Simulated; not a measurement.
# Sc4Ge8, r2SCAN: a self-consistent calculation at fixed positions

Program: an electronic-structure code (development build), plane waves with its own PAW datasets. The cell is a known structure type with other elements put in, then strained and with its atoms displaced. It was generated, and needn't be a real material.

## Input

Lengths are in Å, energies in eV and positions fractional. Keys for the starting density, mixing and convergence are left out.

```yaml
crystal:
  lattice:
    - [-0.056384, 3.80826, -0.000613]
    - [3.999704, -0.056384, 0.01653]
    - [1.911056, 1.878187, -14.331003]
  atoms:
    - { symbol: Sc, position: [0.390852, 0.272902, 0.591174] }
    - { symbol: Sc, position: [0.176926, 0.414121, 0.097688] }
    - { symbol: Sc, position: [0.452113, 0.779138, 0.40544] }
    - { symbol: Sc, position: [0.783515, 0.506681, 0.902252] }
    - { symbol: Ge, position: [0.278774, 0.079306, 0.929179] }
    - { symbol: Ge, position: [0.026611, 0.275603, 0.427786] }
    - { symbol: Ge, position: [0.753937, 0.963005, 0.086117] }
    - { symbol: Ge, position: [0.932302, 0.628057, 0.567792] }
    - { symbol: Ge, position: [0.623663, 0.339039, 0.2504] }
    - { symbol: Ge, position: [0.355579, 0.62463, 0.753314] }
    - { symbol: Ge, position: [0.925724, 0.098429, 0.757228] }
    - { symbol: Ge, position: [0.082939, 0.934313, 0.248756] }
kpoints:
  mp_grid: { grid: [5, 5, 2], shift: [0.0, 0.0, 0.0] }
magnetization:
  spin_polarized: false
scf:
  occupations: { method: methfessel_paxton, width: 0.0218 }
  lower_state_search: "off"
hamiltonian:
  pseudopotentials: { kind: paw }
  xc: r2scan
basis:
  ecutwfc: 500
```

## Result

- Free energy: -42988.5538 eV per cell, -3582.3795 eV per atom (its zero depends on the PAW datasets)
- Energy extrapolated to zero smearing: -42988.5538 eV per cell
- Valence electrons: 156
- k-points at the start of the run: 26
- Spin: not polarised

Electrons near each atom are the smooth valence density's integral over a sphere (radii in Å: Sc 1.40, Ge 1.40). The spheres may overlap, only waves up to 11 Å⁻¹ are summed, and the values aren't ionic charges.

| Atom | Electrons |
|---|---|
| Sc 1 | 9.81 |
| Sc 2 | 9.70 |
| Sc 3 | 9.67 |
| Sc 4 | 9.68 |
| Ge 5 | 13.07 |
| Ge 6 | 13.11 |
| Ge 7 | 13.07 |
| Ge 8 | 13.24 |
| Ge 9 | 13.04 |
| Ge 10 | 13.00 |
| Ge 11 | 12.98 |
| Ge 12 | 13.07 |

Long-wave Fourier components of the smooth valence density, as its integral over the cell times exp(-iG·r), in electrons:

| h k l | d, Å | Re | Im |
|---|---|---|---|
| 0 0 1 | 14.339 | -0.07 | -1.70 |
| 0 0 2 | 7.169 | -6.68 | 0.82 |
| 0 0 3 | 4.779 | -7.80 | -0.31 |
| 0 1 0 | 3.965 | 2.29 | -13.0 |
| 0 1 1 | 3.955 | 10.2 | -12.0 |
| 1 0 1 | 3.774 | 1.66 | 3.16 |
| 1 0 0 | 3.774 | 15.6 | -5.04 |
| 0 1 -1 | 3.700 | 19.8 | 5.77 |
| 0 1 2 | 3.678 | -1.41 | 2.38 |
| 0 0 4 | 3.585 | 8.75 | -1.69 |
| 1 0 2 | 3.537 | 10.9 | -4.11 |
| 1 0 -1 | 3.537 | -11.6 | 3.81 |
| 0 1 -2 | 3.293 | -8.30 | -5.21 |
| 0 1 3 | 3.267 | 12.1 | -6.45 |

This state isn't known to be the ground state.
